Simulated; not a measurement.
# Pd2Ba2, r2SCAN: a self-consistent calculation at fixed positions

Program: an electronic-structure code (development build), plane waves with its own PAW datasets. The cell is a known structure type with other elements put in, at an estimated volume. It was generated, and needn't be a real material.

## Input

Lengths are in Å, energies in eV and positions fractional. Keys for the starting density, mixing and convergence are left out.

```yaml
crystal:
  lattice:
    - [2.552381, 4.420852, 0.0]
    - [-2.552381, 4.420852, 0.0]
    - [0.0, 0.0, 5.47119]
  atoms:
    - { symbol: Pd, position: [0.0, 0.0, 0.0] }
    - { symbol: Pd, position: [0.0, 0.0, 0.5] }
    - { symbol: Ba, position: [0.3333, 0.3334, 0.25] }
    - { symbol: Ba, position: [0.6666, 0.6667, 0.75] }
kpoints:
  mp_grid: { grid: [4, 4, 4], shift: [0.0, 0.0, 0.0] }
magnetization:
  spin_polarized: false
scf:
  occupations: { method: methfessel_paxton, width: 0.0158 }
  lower_state_search: "off"
hamiltonian:
  pseudopotentials: { kind: paw }
  xc: r2scan
basis:
  ecutwfc: 500
```

## Result

- Free energy: -25902.6881 eV per cell, -6475.6720 eV per atom (its zero depends on the PAW datasets)
- Energy extrapolated to zero smearing: -25902.6881 eV per cell
- Valence electrons: 56
- k-points at the start of the run: 21
- Spin: not polarised

Electrons near each atom are the smooth valence density's integral over a sphere (radii in Å: Pd 1.40, Ba 1.40). The spheres may overlap, only waves up to 11 Å⁻¹ are summed, and the values aren't ionic charges.

| Atom | Electrons |
|---|---|
| Pd 1 | 17.31 |
| Pd 2 | 17.31 |
| Ba 3 | 7.39 |
| Ba 4 | 7.39 |

Long-wave Fourier components of the smooth valence density, as the integral over the cell of the density times exp(-iG·r), in electrons:

| h k l | d, Å | Re | Im |
|---|---|---|---|
| 0 1 0 | 4.421 | 23.8 | 0.00 |
| 1 0 0 | 4.421 | 23.8 | 0.00 |
| 1 1 0 | 4.421 | 23.8 | 0.00 |
| 0 1 1 | 3.439 | -7.40 | 0.00 |
| 0 1 -1 | 3.439 | 7.40 | 0.00 |
| 1 0 1 | 3.439 | -7.40 | 0.00 |
| 1 0 -1 | 3.439 | 7.40 | 0.00 |
| 1 1 1 | 3.439 | 7.40 | 0.00 |
| 1 1 -1 | 3.439 | -7.40 | 0.00 |
| 0 0 2 | 2.736 | 15.7 | 0.00 |
| 1 -1 0 | 2.552 | 24.8 | 0.00 |
| 1 2 0 | 2.552 | 24.8 | 0.00 |
| 2 1 0 | 2.552 | 24.8 | 0.00 |
| 0 1 2 | 2.326 | 20.0 | 0.00 |

This state isn't known to be the ground state.
